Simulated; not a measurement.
# Fe2As2, r2SCAN +U: a self-consistent calculation at fixed positions

Program: an electronic-structure code (development build), plane waves with its own PAW datasets. The cell is a known structure type with other elements put in, at an estimated volume. It was generated, and needn't be a real material.

## Input

Lengths are in Å, energies in eV and positions fractional. Keys for the starting density, mixing and convergence are left out.

```yaml
crystal:
  lattice:
    - [2.65402861, 2.65402861, 0.0]
    - [-2.65402861, 2.65402861, 0.0]
    - [0.0, 0.0, 5.30805722]
  atoms:
    - { symbol: Fe, position: [0.0, 0.0, 0.0], spin: 5.0 }
    - { symbol: Fe, position: [0.5, 0.5, 0.5], spin: 5.0 }
    - { symbol: As, position: [0.0, 0.0, 0.5] }
    - { symbol: As, position: [0.5, 0.5, 0.0] }
kpoints:
  mp_grid: { grid: [5, 5, 4], shift: [0.5, 0.5, 0.0] }
magnetization:
  spin_polarized: true
scf:
  occupations: { method: fermi_dirac }
hamiltonian:
  pseudopotentials: { kind: paw }
  xc: r2scan
  hubbard:
    projectors: all-electron-ortho-atomic
    sites: [{ species: Fe, l: d, u_eff: 4.27 }]
basis:
  ecutwfc: 500
```

## Result

- Free energy: -18697.1570 eV per cell, -4674.2892 eV per atom (its zero depends on the PAW datasets)
- Energy extrapolated to zero smearing: -18697.1321 eV per cell
- Valence electrons: 62
- k-points at the start of the run: 51 (the crystal's symmetry wasn't imposed)
- Spin: collinear
- Total spin moment of the cell: about 6.3 μB

Electrons near each atom are the smooth valence density's integral over a sphere (radii in Å: Fe 1.40, As 1.40). The spheres may overlap, only waves up to 11 Å⁻¹ are summed, and the values aren't ionic charges. The spin moments are the program's own, from other spheres that don't overlap.

| Atom | Electrons | Spin moment, μB |
|---|---|---|
| Fe 1 | 15.13 | 3.47 |
| Fe 2 | 15.13 | 3.47 |
| As 3 | 14.15 | -0.30 |
| As 4 | 14.15 | -0.30 |

Long-wave Fourier components of the smooth valence density, as its integral over the cell times exp(-iG·r), in electrons:

| h k l | d, Å | Re | Im |
|---|---|---|---|
| 0 1 1 | 3.065 | 2.44 | 0.00 |
| 0 1 -1 | 3.065 | 2.44 | 0.00 |
| 1 0 1 | 3.065 | 2.44 | 0.00 |
| 1 0 -1 | 3.065 | 2.44 | 0.00 |
| 0 0 2 | 2.654 | 39.6 | 0.00 |
| 1 1 0 | 2.654 | 39.3 | 0.00 |
| 1 -1 0 | 2.654 | 39.3 | 0.00 |
| 0 2 0 | 1.877 | 29.1 | 0.00 |
| 1 1 2 | 1.877 | 29.2 | 0.00 |
| 1 1 -2 | 1.877 | 29.2 | 0.00 |
| 1 -1 2 | 1.877 | 29.2 | 0.00 |
| 1 -1 -2 | 1.877 | 29.2 | 0.00 |
| 2 0 0 | 1.877 | 29.1 | 0.00 |
| 2 -1 1 | 1.600 | 1.99 | 0.00 |

This state isn't known to be the ground state.
